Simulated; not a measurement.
# KAg2PS4, Hartree-Fock: a self-consistent calculation at fixed positions

Program: an electronic-structure code (development build), plane waves with its own PAW datasets. The cell is strained, with displaced atoms. It was generated, and needn't be a real material.

## Input

Lengths are in Å, energies in eV and positions fractional. Keys for the starting density, mixing and convergence are left out.

```yaml
crystal:
  lattice:
    - [-3.340548, 3.293911, 4.09449]
    - [3.30167, -3.328311, 4.090846]
    - [3.352498, 3.340261, -4.12248]
  atoms:
    - { symbol: K, position: [0.505172, 0.488622, 0.003152] }
    - { symbol: Ag, position: [0.756315, 0.247935, 0.496644] }
    - { symbol: Ag, position: [0.240502, 0.744596, 0.497754] }
    - { symbol: P, position: [0.006963, 0.995647, 0.997113] }
    - { symbol: S, position: [0.32798, 0.324583, 0.366508] }
    - { symbol: S, position: [0.686763, 0.039385, 0.009357] }
    - { symbol: S, position: [0.958623, 0.946014, 0.629582] }
    - { symbol: S, position: [0.030751, 0.674629, 0.987638] }
kpoints:
  mp_grid: { grid: [2, 2, 2], shift: [0, 0, 0] }
magnetization:
  spin_polarized: false
scf:
  occupations: { method: fermi_dirac }
hamiltonian:
  pseudopotentials: { kind: paw }
  xc: hf
basis:
  ecutwfc: 420
```

## Result

The hybrid ran on the mesh above. Its free energy and density were then corrected to a 4×4×4 mesh, by adding the change that a PBE run showed between the two meshes.

- Free energy: -20888.3557 eV per cell, -2611.0445 eV per atom (its zero depends on the PAW datasets)
- Valence electrons: 76
- k-points at the start of the run: 8
- Spin: not polarised

Electrons near each atom are the smooth valence density's integral over a sphere (radii in Å: K 1.40, Ag 1.40, P 1.39, S 1.32). The spheres may overlap, only waves up to 11 Å⁻¹ are summed, and the values aren't ionic charges.

| Atom | Electrons |
|---|---|
| K 1 | 7.83 |
| Ag 2 | 18.06 |
| Ag 3 | 18.04 |
| P 4 | 5.50 |
| S 5 | 5.54 |
| S 6 | 5.54 |
| S 7 | 5.56 |
| S 8 | 5.62 |

Long-wave Fourier components of the smooth valence density, as the integral over the cell of the density times exp(-iG·r), in electrons:

| h k l | d, Å | Re | Im |
|---|---|---|---|
| 1 0 -1 | 5.187 | -0.82 | -0.13 |
| 0 1 -1 | 5.175 | 2.07 | -0.23 |
| 0 1 0 | 5.139 | 0.52 | -0.03 |
| 1 0 0 | 5.133 | 2.85 | 0.59 |
| 0 0 1 | 4.706 | -19.2 | -0.64 |
| 1 -1 0 | 4.690 | -18.6 | -0.86 |
| 1 1 -1 | 4.092 | -24.2 | -0.17 |
| 1 -1 -1 | 3.327 | 26.1 | -1.12 |
| 1 -1 1 | 3.317 | 27.1 | -0.51 |
| 1 1 -2 | 3.108 | 32.5 | 9.42 |
| 2 0 -1 | 3.085 | 31.9 | -9.11 |
| 0 2 -1 | 3.082 | 32.5 | -7.13 |
| 1 1 0 | 3.069 | 32.1 | 10.3 |
| 1 0 -2 | 2.810 | -3.65 | 4.86 |

This state isn't known to be the ground state.
